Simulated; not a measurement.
# Si2Ba2P4K4, r2SCAN: a self-consistent calculation at fixed positions

Program: an electronic-structure code (development build), plane waves with its own PAW datasets. The cell is a known structure type with other elements put in, at an estimated volume. It was generated, and needn't be a real material.

## Input

Lengths are in Å, energies in eV and positions fractional. Keys for the starting density, mixing and convergence are left out.

```yaml
crystal:
  lattice:
    - [0.0, 5.288374, 0.0]
    - [6.638822, -2.644187, 0.0]
    - [-0.067406, 2.644187, -10.962666]
  atoms:
    - { symbol: Si, position: [0.5, 0.0, 0.0] }
    - { symbol: Ba, position: [0.29713, 0.46063, 0.86637] }
    - { symbol: Ba, position: [0.70287, 0.53937, 0.13363] }
    - { symbol: P, position: [0.46684, 0.30779, 0.37411] }
    - { symbol: P, position: [0.53316, 0.69221, 0.62589] }
    - { symbol: K, position: [0.01732, 0.8547, 0.82006] }
    - { symbol: K, position: [0.98268, 0.1453, 0.17994] }
    - { symbol: Si, position: [0.5, 0.5, 0.5] }
    - { symbol: P, position: [0.33593, 0.76023, 0.08837] }
    - { symbol: P, position: [0.66407, 0.23977, 0.91163] }
    - { symbol: K, position: [0.17723, 0.7629, 0.40844] }
    - { symbol: K, position: [0.82277, 0.2371, 0.59156] }
kpoints:
  mp_grid: { grid: [4, 3, 2], shift: [0.0, 0.5, 0.5] }
magnetization:
  spin_polarized: false
scf:
  occupations: { method: methfessel_paxton, width: 0.0467 }
  lower_state_search: "off"
hamiltonian:
  pseudopotentials: { kind: paw }
  xc: r2scan
basis:
  ecutwfc: 500
```

## Result

- Free energy: -22413.9376 eV per cell, -1867.8281 eV per atom (its zero depends on the PAW datasets)
- Energy extrapolated to zero smearing: -22413.9373 eV per cell
- Valence electrons: 84
- k-points at the start of the run: 12
- Spin: not polarised

Electrons near each atom are the smooth valence density's integral over a sphere (radii in Å: Si 1.40, Ba 1.40, P 1.39, K 1.40). The spheres may overlap, only waves up to 11 Å⁻¹ are summed, and the values aren't ionic charges.

| Atom | Electrons |
|---|---|
| Si 1 | 4.33 |
| Ba 2 | 7.46 |
| Ba 3 | 7.46 |
| P 4 | 4.79 |
| P 5 | 4.79 |
| K 6 | 7.84 |
| K 7 | 7.84 |
| Si 8 | 4.30 |
| P 9 | 4.91 |
| P 10 | 4.91 |
| K 11 | 7.83 |
| K 12 | 7.83 |

Long-wave Fourier components of the smooth valence density, as its integral over the cell times exp(-iG·r), in electrons:

| h k l | d, Å | Re | Im |
|---|---|---|---|
| 0 0 1 | 10.963 | 6.52 | 0.00 |
| 0 1 0 | 6.639 | -6.81 | 0.00 |
| 0 1 -1 | 5.694 | 2.69 | 0.00 |
| 0 1 1 | 5.663 | 0.62 | 0.00 |
| 0 0 2 | 5.481 | 4.11 | 0.00 |
| 1 0 0 | 4.796 | 0.37 | 0.00 |
| 1 -1 1 | 4.796 | 0.38 | 0.00 |
| 1 0 1 | 4.792 | -0.75 | 0.00 |
| 1 -1 0 | 4.792 | -0.76 | 0.00 |
| 0 1 -2 | 4.240 | 1.93 | 0.00 |
| 0 1 2 | 4.214 | -8.43 | 0.00 |
| 1 0 -1 | 4.082 | 1.02 | 0.00 |
| 1 -1 2 | 4.082 | 1.02 | 0.00 |
| 1 0 2 | 4.073 | 7.35 | 0.00 |

This state isn't known to be the ground state.
